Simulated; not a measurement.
# Se4Cu2Al2, RPBE: a self-consistent calculation at fixed positions

Program: an electronic-structure code (development build), plane waves with its own PAW datasets. The cell is disordered. It was generated, and needn't be a real material.

## Input

Lengths are in Å, energies in eV and positions fractional. Keys for the starting density, mixing and convergence are left out.

```yaml
crystal:
  lattice:
    - [5.32596, 0.938753, 0.803232]
    - [-0.304203, 5.870566, -0.629382]
    - [0.384396, -0.0624, 6.003026]
  atoms:
    - { symbol: Se, position: [0.653678, 0.133994, 0.528047] }
    - { symbol: Se, position: [0.974636, 0.68279, 0.263594] }
    - { symbol: Se, position: [0.612156, 0.651566, 0.663685] }
    - { symbol: Se, position: [0.162421, 0.234306, 0.441831] }
    - { symbol: Cu, position: [0.071123, 0.771727, 0.787486] }
    - { symbol: Cu, position: [0.405866, 0.359717, 0.99493] }
    - { symbol: Al, position: [0.523486, 0.87879, 0.142973] }
    - { symbol: Al, position: [0.902615, 0.218777, 0.075927] }
kpoints:
  mp_grid: { grid: [4, 3, 3], shift: [0.0, 0.5, 0.5] }
magnetization:
  spin_polarized: false
scf:
  occupations: { method: fermi_dirac }
  lower_state_search: "off"
hamiltonian:
  pseudopotentials: { kind: paw }
  xc: rpbe
basis:
  ecutwfc: 420
```

## Result

- Free energy: -36239.3097 eV per cell, -4529.9137 eV per atom (its zero depends on the PAW datasets)
- Energy extrapolated to zero smearing: -36239.2413 eV per cell
- Valence electrons: 108
- k-points at the start of the run: 19
- Spin: not polarised

Electrons near each atom are the smooth valence density's integral over a sphere (radii in Å: Se 1.40, Cu 1.40, Al 1.40). The spheres may overlap, only waves up to 11 Å⁻¹ are summed, and the values aren't ionic charges.

| Atom | Electrons |
|---|---|
| Se 1 | 14.74 |
| Se 2 | 14.78 |
| Se 3 | 14.74 |
| Se 4 | 14.76 |
| Cu 5 | 17.95 |
| Cu 6 | 18.04 |
| Al 7 | 1.62 |
| Al 8 | 1.65 |

Long-wave Fourier components of the smooth valence density, as the integral over the cell of the density times exp(-iG·r), in electrons:

| h k l | d, Å | Re | Im |
|---|---|---|---|
| 0 0 1 | 5.823 | -11.4 | 10.7 |
| 0 1 0 | 5.817 | -10.2 | 3.09 |
| 1 0 0 | 5.301 | 3.45 | -5.06 |
| 0 1 -1 | 4.452 | 1.07 | 4.88 |
| 1 0 1 | 4.443 | -8.48 | -25.5 |
| 1 1 0 | 4.207 | -4.91 | 31.1 |
| 0 1 1 | 3.845 | -29.2 | 6.53 |
| 1 -1 0 | 3.681 | 16.9 | -20.0 |
| 1 0 -1 | 3.547 | -1.94 | -4.49 |
| 1 1 1 | 3.532 | 12.7 | 36.5 |
| 1 -1 1 | 3.529 | 12.0 | -10.3 |
| 1 1 -1 | 3.300 | 8.66 | 0.53 |
| 0 0 2 | 2.911 | 4.05 | 2.73 |
| 0 2 0 | 2.909 | -38.9 | -12.5 |

This state isn't known to be the ground state.
